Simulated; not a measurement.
# Ca2In4P4, PBE: a self-consistent calculation at fixed positions

Program: an electronic-structure code (development build), plane waves with its own PAW datasets. The cell is strained, with displaced atoms. It was generated, and needn't be a real material.

## Input

Lengths are in Å, energies in eV and positions fractional. Keys for the starting density, mixing and convergence are left out.

```yaml
crystal:
  lattice:
    - [2.133786, 3.641304, -0.035481]
    - [-2.110879, 3.628079, 0.007801]
    - [-0.187332, -0.06917, 17.431681]
  atoms:
    - { symbol: Ca, position: [0.020944, 0.004368, 0.504266] }
    - { symbol: Ca, position: [0.995948, 0.002707, 0.000497] }
    - { symbol: In, position: [0.663341, 0.652291, 0.33244] }
    - { symbol: In, position: [0.348973, 0.324142, 0.832247] }
    - { symbol: In, position: [0.649382, 0.683096, 0.17265] }
    - { symbol: In, position: [0.348137, 0.328185, 0.663391] }
    - { symbol: P, position: [0.339088, 0.351763, 0.39959] }
    - { symbol: P, position: [0.657581, 0.660039, 0.895397] }
    - { symbol: P, position: [0.365409, 0.304708, 0.099932] }
    - { symbol: P, position: [0.660247, 0.677645, 0.598406] }
kpoints:
  mp_grid: { grid: [5, 5, 1], shift: [0.0, 0.5, 0.0] }
magnetization:
  spin_polarized: false
scf:
  occupations: { method: fermi_dirac }
  lower_state_search: "off"
hamiltonian:
  pseudopotentials: { kind: paw }
  xc: pbe
basis:
  ecutwfc: 420
```

## Result

- Free energy: -29053.4799 eV per cell, -2905.3480 eV per atom (its zero depends on the PAW datasets)
- Energy extrapolated to zero smearing: -29053.4733 eV per cell
- Valence electrons: 92
- k-points at the start of the run: 13
- Spin: not polarised

Electrons near each atom are the smooth valence density's integral over a sphere (radii in Å: Ca 1.40, In 1.40, P 1.39). The spheres may overlap, only waves up to 11 Å⁻¹ are summed, and the values aren't ionic charges.

| Atom | Electrons |
|---|---|
| Ca 1 | 8.42 |
| Ca 2 | 8.40 |
| In 3 | 11.43 |
| In 4 | 11.42 |
| In 5 | 11.41 |
| In 6 | 11.42 |
| P 7 | 4.44 |
| P 8 | 4.46 |
| P 9 | 4.44 |
| P 10 | 4.49 |

Long-wave Fourier components of the smooth valence density, as the integral over the cell of the density times exp(-iG·r), in electrons:

| h k l | d, Å | Re | Im |
|---|---|---|---|
| 0 0 1 | 17.428 | -0.76 | -0.06 |
| 0 0 2 | 8.714 | -1.10 | -0.34 |
| 0 0 3 | 5.809 | -0.33 | 2.31 |
| 0 0 4 | 4.357 | -14.2 | -1.35 |
| 1 0 0 | 3.675 | -13.2 | -0.16 |
| 0 1 0 | 3.655 | -8.90 | -0.68 |
| 1 1 0 | 3.635 | -7.75 | -0.89 |
| 1 0 -1 | 3.612 | -20.3 | 0.89 |
| 0 1 1 | 3.588 | 22.5 | 0.53 |
| 1 0 1 | 3.580 | 19.6 | 0.97 |
| 0 1 -1 | 3.567 | -19.7 | -0.76 |
| 1 1 -1 | 3.563 | 21.2 | 1.06 |
| 1 1 1 | 3.553 | -21.5 | 1.06 |
| 0 0 5 | 3.486 | 2.14 | -0.72 |

This state isn't known to be the ground state.
